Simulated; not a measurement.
# CaMg2Bi2, HSE06 with spin-orbit coupling: a self-consistent calculation at fixed positions

Program: an electronic-structure code (development build), plane waves with its own PAW datasets. The cell matches entry 4326718 of the Crystallography Open Database, at 1.018 times its volume per atom.

## Input

Lengths are in Å, energies in eV and positions fractional. Keys for the starting density, mixing and convergence are left out.

```yaml
crystal:
  lattice:
    - [4.752044, 0.0, 0.0]
    - [-2.376022, 4.115393, 0.0]
    - [0.0, 0.0, 7.697274]
  atoms:
    - { symbol: Ca, position: [0.0, 0.0, 0.0] }
    - { symbol: Mg, position: [0.3333, 0.6667, 0.6301] }
    - { symbol: Mg, position: [0.6667, 0.3333, 0.3699] }
    - { symbol: Bi, position: [0.3333, 0.6667, 0.2413] }
    - { symbol: Bi, position: [0.6667, 0.3333, 0.7587] }
kpoints:
  mp_grid: { grid: [3, 3, 1], shift: [0, 0, 0] }
magnetization:
  noncollinear: true
  spin_orbit: true
scf:
  occupations: { method: cold, width: 0.0157 }
hamiltonian:
  pseudopotentials: { kind: paw_fr }
  xc: hse06
basis:
  ecutwfc: 420
```

## Result

The hybrid ran on the mesh above. Its free energy and density were then corrected to a 5×5×3 mesh, by adding the change that a PBE run showed between the two meshes.

- Free energy: -30494.5930 eV per cell, -6098.9186 eV per atom (its zero depends on the PAW datasets)
- Valence electrons: 60
- k-points at the start of the run: 4
- Spin: spinor wavefunctions, with every site's spin moment under 0.01 μB

Electrons near each atom are the smooth valence density's integral over a sphere (radii in Å: Ca 1.40, Mg 1.40, Bi 1.40). The spheres may overlap, only waves up to 11 Å⁻¹ are summed, and the values aren't ionic charges.

| Atom | Electrons |
|---|---|
| Ca 1 | 8.31 |
| Mg 2 | 8.83 |
| Mg 3 | 8.83 |
| Bi 4 | 13.11 |
| Bi 5 | 13.11 |

Long-wave Fourier components of the smooth valence density, as its integral over the cell times exp(-iG·r), in electrons:

| h k l | d, Å | Re | Im |
|---|---|---|---|
| 0 0 1 | 7.697 | -2.37 | 0.00 |
| 0 1 0 | 4.115 | -11.6 | 0.00 |
| 1 0 0 | 4.115 | -11.6 | 0.00 |
| 1 -1 0 | 4.115 | -11.6 | 0.00 |
| 0 0 2 | 3.849 | -14.3 | 0.00 |
| 0 1 1 | 3.629 | 18.0 | 0.00 |
| 0 1 -1 | 3.629 | 4.07 | 0.00 |
| 1 0 1 | 3.629 | 4.07 | 0.00 |
| 1 0 -1 | 3.629 | 18.0 | 0.00 |
| 1 -1 1 | 3.629 | 18.0 | 0.00 |
| 1 -1 -1 | 3.629 | 4.08 | 0.00 |
| 0 1 2 | 2.811 | 26.2 | 0.00 |
| 0 1 -2 | 2.811 | -0.25 | 0.00 |
| 1 0 2 | 2.811 | -0.25 | 0.00 |

This state isn't known to be the ground state.
